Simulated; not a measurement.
# C2BNH4, PBE: a self-consistent calculation at fixed positions

Program: an electronic-structure code (development build), plane waves with its own PAW datasets. The system is an isolated atom, molecule or cluster in a periodic box.

## Input

Lengths are in Å, energies in eV and positions fractional. Keys for the starting density, mixing and convergence are left out.

```yaml
crystal:
  lattice:
    - [10.319972, 0.0, 0.0]
    - [0.0, 11.071718, 0.0]
    - [0.0, 0.0, 13.835681]
  atoms:
    - { symbol: C, position: [0.593558998, 0.466851201, 0.548290139], spin: 1.0 }
    - { symbol: C, position: [0.501289199, 0.394311557, 0.614065535], spin: 1.0 }
    - { symbol: B, position: [0.560995034, 0.490265207, 0.45431764] }
    - { symbol: "N", position: [0.525658056, 0.512839436, 0.345059944] }
    - { symbol: H, position: [0.394291564, 0.411836199, 0.594163432] }
    - { symbol: H, position: [0.513861692, 0.427142904, 0.691556238] }
    - { symbol: H, position: [0.509601693, 0.605688443, 0.343476048] }
    - { symbol: H, position: [0.605708436, 0.495278972, 0.308443762] }
kpoints:
  mp_grid: { grid: [1, 1, 1], shift: [0.0, 0.0, 0.0] }
magnetization:
  spin_polarized: true
scf:
  occupations: { method: fermi_dirac, width: 0.034 }
hamiltonian:
  pseudopotentials: { kind: paw }
  xc: pbe
basis:
  ecutwfc: 420
```

## Result

- Free energy: -1100.7925 eV per cell, -137.5991 eV per atom (its zero depends on the PAW datasets)
- Energy extrapolated to zero smearing: -1100.7925 eV per cell
- Valence electrons: 20
- k-points at the start of the run: 1
- Spin: collinear, with every site's spin moment under 0.01 μB

Electrons near each atom are the smooth valence density's integral over a sphere (radii in Å: C 1.06, B 1.15, N 1.02, H 0.66). The spheres may overlap, only waves up to 11 Å⁻¹ are summed, and the values aren't ionic charges.

| Atom | Electrons |
|---|---|
| C 1 | 4.08 |
| C 2 | 4.01 |
| B 3 | 3.40 |
| N 4 | 5.32 |
| H 5 | 0.79 |
| H 6 | 0.81 |
| H 7 | 0.91 |
| H 8 | 1.01 |

Long-wave Fourier components of the smooth valence density, as its integral over the cell times exp(-iG·r), in electrons:

| h k l | d, Å | Re | Im |
|---|---|---|---|
| 0 0 1 | 13.836 | -14.3 | -1.26 |
| 0 1 0 | 11.072 | -17.8 | -3.42 |
| 1 0 0 | 10.320 | -17.7 | 4.13 |
| 0 1 1 | 8.645 | 15.8 | 4.57 |
| 0 1 -1 | 8.645 | 9.69 | 0.91 |
| 1 0 1 | 8.272 | 13.3 | -1.95 |
| 1 0 -1 | 8.272 | 11.6 | -4.59 |
| 1 1 0 | 7.549 | 15.9 | -0.94 |
| 1 -1 0 | 7.549 | 15.6 | -6.97 |
| 0 0 2 | 6.918 | 2.65 | -0.17 |
| 1 1 1 | 6.627 | -14.9 | -1.02 |
| 1 1 -1 | 6.627 | -7.61 | 2.48 |
| 1 -1 1 | 6.627 | -8.92 | 3.60 |
| 1 -1 -1 | 6.627 | -12.9 | 7.43 |

This state isn't known to be the ground state.
